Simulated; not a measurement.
# CNFH4, a composed functional: a self-consistent calculation at fixed positions

Program: an electronic-structure code (development build), plane waves with its own PAW datasets. The system is an isolated atom, molecule or cluster in a periodic box.

## Input

Lengths are in Å, energies in eV and positions fractional. Keys for the starting density, mixing and convergence are left out.

```yaml
crystal:
  lattice:
    - [11.046724, 0.0, 0.0]
    - [0.0, 10.187117, 0.0]
    - [0.0, 0.0, 10.117388]
  atoms:
    - { symbol: C, position: [0.547884224, 0.475441501, 0.487135922] }
    - { symbol: "N", position: [0.419888739, 0.526820814, 0.471173805] }
    - { symbol: F, position: [0.623025447, 0.59121566, 0.48299397] }
    - { symbol: H, position: [0.573693281, 0.441407891, 0.58839832] }
    - { symbol: H, position: [0.573420652, 0.40878434, 0.41160168] }
    - { symbol: H, position: [0.376974553, 0.428969725, 0.456460567] }
    - { symbol: H, position: [0.396376629, 0.547162107, 0.57427263] }
kpoints:
  mp_grid: { grid: [1, 1, 1], shift: [0.0, 0.0, 0.0] }
magnetization:
  spin_polarized: false
scf:
  occupations: { method: methfessel_paxton, width: 0.03 }
  lower_state_search: "off"
hamiltonian:
  pseudopotentials: { kind: paw }
  xc: { exchange: r2scan, correlation: pbesol }
basis:
  ecutwfc: 500
```

## Result

- Free energy: -1513.9342 eV per cell, -216.2763 eV per atom (its zero depends on the PAW datasets)
- Energy extrapolated to zero smearing: -1513.9342 eV per cell
- Valence electrons: 20
- k-points at the start of the run: 1
- Spin: not polarised

Electrons near each atom are the smooth valence density's integral over a sphere (radii in Å: C 1.06, N 1.02, F 0.96, H 0.66). The spheres may overlap, only waves up to 11 Å⁻¹ are summed, and the values aren't ionic charges.

| Atom | Electrons |
|---|---|
| C 1 | 4.66 |
| N 2 | 5.24 |
| F 3 | 6.82 |
| H 4 | 0.87 |
| H 5 | 0.94 |
| H 6 | 0.82 |
| H 7 | 0.85 |

Long-wave Fourier components of the smooth valence density, as its integral over the cell times exp(-iG·r), in electrons:

| h k l | d, Å | Re | Im |
|---|---|---|---|
| 1 0 0 | 11.047 | -16.0 | 3.29 |
| 0 1 0 | 10.187 | -17.7 | 3.24 |
| 0 0 1 | 10.117 | -18.8 | -1.86 |
| 1 1 0 | 7.489 | 12.4 | -4.59 |
| 1 -1 0 | 7.489 | 16.0 | -0.31 |
| 1 0 1 | 7.461 | 15.1 | -1.72 |
| 1 0 -1 | 7.461 | 14.8 | -4.66 |
| 0 1 1 | 7.179 | 16.9 | -1.61 |
| 0 1 -1 | 7.179 | 16.3 | -4.83 |
| 1 1 1 | 6.019 | -11.8 | 3.49 |
| 1 1 -1 | 6.019 | -11.2 | 5.56 |
| 1 -1 1 | 6.019 | -15.0 | -1.29 |
| 1 -1 -1 | 6.019 | -15.2 | 1.77 |
| 2 0 0 | 5.523 | 6.52 | -4.36 |

This state isn't known to be the ground state.
